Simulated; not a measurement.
# Si4Pt4Th2, PBE: a self-consistent calculation at fixed positions

Program: an electronic-structure code (development build), plane waves with its own PAW datasets. The cell is strained, with displaced atoms. It was generated, and needn't be a real material.

## Input

Lengths are in Å, energies in eV and positions fractional. Keys for the starting density, mixing and convergence are left out.

```yaml
crystal:
  lattice:
    - [-2.227186, 2.107597, 4.996104]
    - [4.179302, -0.107583, -0.072838]
    - [2.01202, 6.367348, -5.109054]
  atoms:
    - { symbol: Si, position: [0.085081, 0.424801, 0.314306] }
    - { symbol: Si, position: [0.547669, 0.280098, 0.825584] }
    - { symbol: Si, position: [0.417456, 0.599056, 0.208063] }
    - { symbol: Si, position: [0.953689, 0.685082, 0.669753] }
    - { symbol: Pt, position: [0.12233, 0.229377, 0.607767] }
    - { symbol: Pt, position: [0.618778, 0.228824, 0.140624] }
    - { symbol: Pt, position: [0.372978, 0.717225, 0.839076] }
    - { symbol: Pt, position: [0.911364, 0.783127, 0.388115] }
    - { symbol: Th, position: [0.004338, 0.016592, 0.012316] }
    - { symbol: Th, position: [0.488515, 0.030133, 0.506294] }
kpoints:
  mp_grid: { grid: [4, 5, 3], shift: [0.0, 0.0, 0.0] }
magnetization:
  spin_polarized: false
scf:
  occupations: { method: fermi_dirac }
  lower_state_search: "off"
hamiltonian:
  pseudopotentials: { kind: paw }
  xc: pbe
basis:
  ecutwfc: 420
```

## Result

- Free energy: -79109.9388 eV per cell, -7910.9939 eV per atom (its zero depends on the PAW datasets)
- Energy extrapolated to zero smearing: -79109.8620 eV per cell
- Valence electrons: 112
- k-points at the start of the run: 31
- Spin: not polarised

Electrons near each atom are the smooth valence density's integral over a sphere (radii in Å: Si 1.40, Pt 1.40, Th 1.40). The spheres may overlap, only waves up to 11 Å⁻¹ are summed, and the values aren't ionic charges.

| Atom | Electrons |
|---|---|
| Si 1 | 4.13 |
| Si 2 | 4.08 |
| Si 3 | 3.78 |
| Si 4 | 4.41 |
| Pt 5 | 17.57 |
| Pt 6 | 17.19 |
| Pt 7 | 17.44 |
| Pt 8 | 17.43 |
| Th 9 | 8.52 |
| Th 10 | 8.63 |

Long-wave Fourier components of the smooth valence density, as its integral over the cell times exp(-iG·r), in electrons:

| h k l | d, Å | Re | Im |
|---|---|---|---|
| 0 0 1 | 7.870 | -6.82 | 0.10 |
| 1 0 0 | 5.158 | 1.95 | -5.01 |
| 1 0 -1 | 4.984 | -43.2 | 5.97 |
| 0 0 2 | 3.935 | 3.30 | -2.03 |
| 1 -1 -1 | 3.899 | 7.22 | 1.97 |
| 1 0 1 | 3.857 | 4.24 | 0.68 |
| 0 1 0 | 3.802 | 10.5 | -1.91 |
| 1 -1 0 | 3.768 | 1.33 | -0.26 |
| 1 0 -2 | 3.646 | 8.13 | 0.22 |
| 0 1 1 | 3.581 | -7.11 | -4.01 |
| 0 1 -1 | 3.285 | 0.79 | 1.04 |
| 1 -1 -2 | 3.272 | 9.16 | -4.66 |
| 1 -1 1 | 3.052 | -31.9 | 3.64 |
| 0 1 2 | 2.897 | -28.2 | -7.55 |

This state isn't known to be the ground state.
